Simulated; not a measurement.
# F8Si4Cr4, a composed functional +U: a self-consistent calculation at fixed positions

Program: an electronic-structure code (development build), plane waves with its own PAW datasets. The cell is a known structure type with other elements put in, at an estimated volume. It was generated, and needn't be a real material.

## Input

Lengths are in Å, energies in eV and positions fractional. Keys for the starting density, mixing and convergence are left out.

```yaml
crystal:
  lattice:
    - [5.22135664, 0.0, 0.0]
    - [0.0, 6.40849916, 0.0]
    - [0.0, 0.0, 4.93727571]
  atoms:
    - { symbol: F, position: [0.04855, 0.09562, 0.3472] }
    - { symbol: F, position: [0.95145, 0.90438, 0.8472] }
    - { symbol: F, position: [0.45145, 0.59562, 0.8472] }
    - { symbol: F, position: [0.54855, 0.40438, 0.3472] }
    - { symbol: F, position: [0.10859, 0.65527, 0.4102] }
    - { symbol: F, position: [0.89141, 0.34473, 0.9102] }
    - { symbol: F, position: [0.39141, 0.15527, 0.9102] }
    - { symbol: F, position: [0.60859, 0.84473, 0.4102] }
    - { symbol: Si, position: [0.0693, 0.1249, 0.0] }
    - { symbol: Si, position: [0.9307, 0.8751, 0.5] }
    - { symbol: Si, position: [0.4307, 0.6249, 0.5] }
    - { symbol: Si, position: [0.5693, 0.3751, 0.0] }
    - { symbol: Cr, position: [0.08448, 0.62255, 0.9866] }
    - { symbol: Cr, position: [0.91552, 0.37745, 0.4866] }
    - { symbol: Cr, position: [0.41552, 0.12255, 0.4866] }
    - { symbol: Cr, position: [0.58448, 0.87745, 0.9866] }
  symmetry: { detect: false, time_reversal: true }
kpoints:
  mp_grid: { grid: [4, 3, 4], shift: [0.5, 0.5, 0.5] }
magnetization:
  spin_polarized: true
scf:
  occupations: { method: fermi_dirac }
  lower_state_search: "off"
hamiltonian:
  pseudopotentials: { kind: paw }
  xc:
    exchange: { pbe: { weight: 1.0, kappa: 0.513, mu: 0.145 } }
    correlation: { pbe: 1.0 }
  hubbard:
    projectors: all-electron-ortho-atomic
    sites: [{ species: Cr, l: d, u: 3.62, j: 0.64 }]
basis:
  ecutwfc: 420
```

## Result

- Free energy: -22251.7154 eV per cell, -1390.7322 eV per atom (its zero depends on the PAW datasets)
- Energy extrapolated to zero smearing: -22251.6245 eV per cell
- Valence electrons: 128
- k-points at the start of the run: 24
- Spin: collinear
- Total spin moment of the cell: about 0.0 μB

Electrons near each atom are the smooth valence density's integral over a sphere (radii in Å: F 0.96, Si 1.40, Cr 1.40). The spheres may overlap, only waves up to 11 Å⁻¹ are summed, and the values aren't ionic charges. The spin moments are the program's own, from other spheres that don't overlap.

| Atom | Electrons | Spin moment, μB |
|---|---|---|
| F 1 | 6.95 | -0.01 |
| F 2 | 6.95 | 0.01 |
| F 3 | 6.95 | -0.01 |
| F 4 | 6.95 | 0.01 |
| F 5 | 6.92 | -0.01 |
| F 6 | 6.92 | 0.01 |
| F 7 | 6.92 | -0.01 |
| F 8 | 6.92 | 0.01 |
| Si 9 | 5.78 | 0.00 |
| Si 10 | 5.78 | 0.00 |
| Si 11 | 5.78 | 0.00 |
| Si 12 | 5.78 | 0.00 |
| Cr 13 | 13.53 | -3.34 |
| Cr 14 | 13.53 | 3.34 |
| Cr 15 | 13.53 | -3.34 |
| Cr 16 | 13.53 | 3.34 |

Long-wave Fourier components of the smooth valence density, as its integral over the cell times exp(-iG·r), in electrons:

| h k l | d, Å | Re | Im |
|---|---|---|---|
| 1 1 0 | 4.048 | -14.3 | 0.00 |
| 1 -1 0 | 4.048 | -14.3 | 0.00 |
| 0 1 1 | 3.911 | -2.98 | 16.4 |
| 0 1 -1 | 3.911 | 2.98 | 16.4 |
| 0 2 0 | 3.204 | 0.92 | 0.00 |
| 1 1 1 | 3.130 | -1.38 | 9.40 |
| 1 1 -1 | 3.130 | 1.38 | 9.40 |
| 1 -1 1 | 3.130 | -1.38 | 9.40 |
| 1 -1 -1 | 3.130 | 1.38 | 9.40 |
| 1 2 0 | 2.731 | -36.3 | 0.00 |
| 1 -2 0 | 2.731 | 36.3 | 0.00 |
| 2 0 0 | 2.611 | 37.9 | 0.00 |
| 0 0 2 | 2.469 | 35.8 | 39.8 |
| 2 1 0 | 2.418 | 27.6 | 0.00 |

This state isn't known to be the ground state.
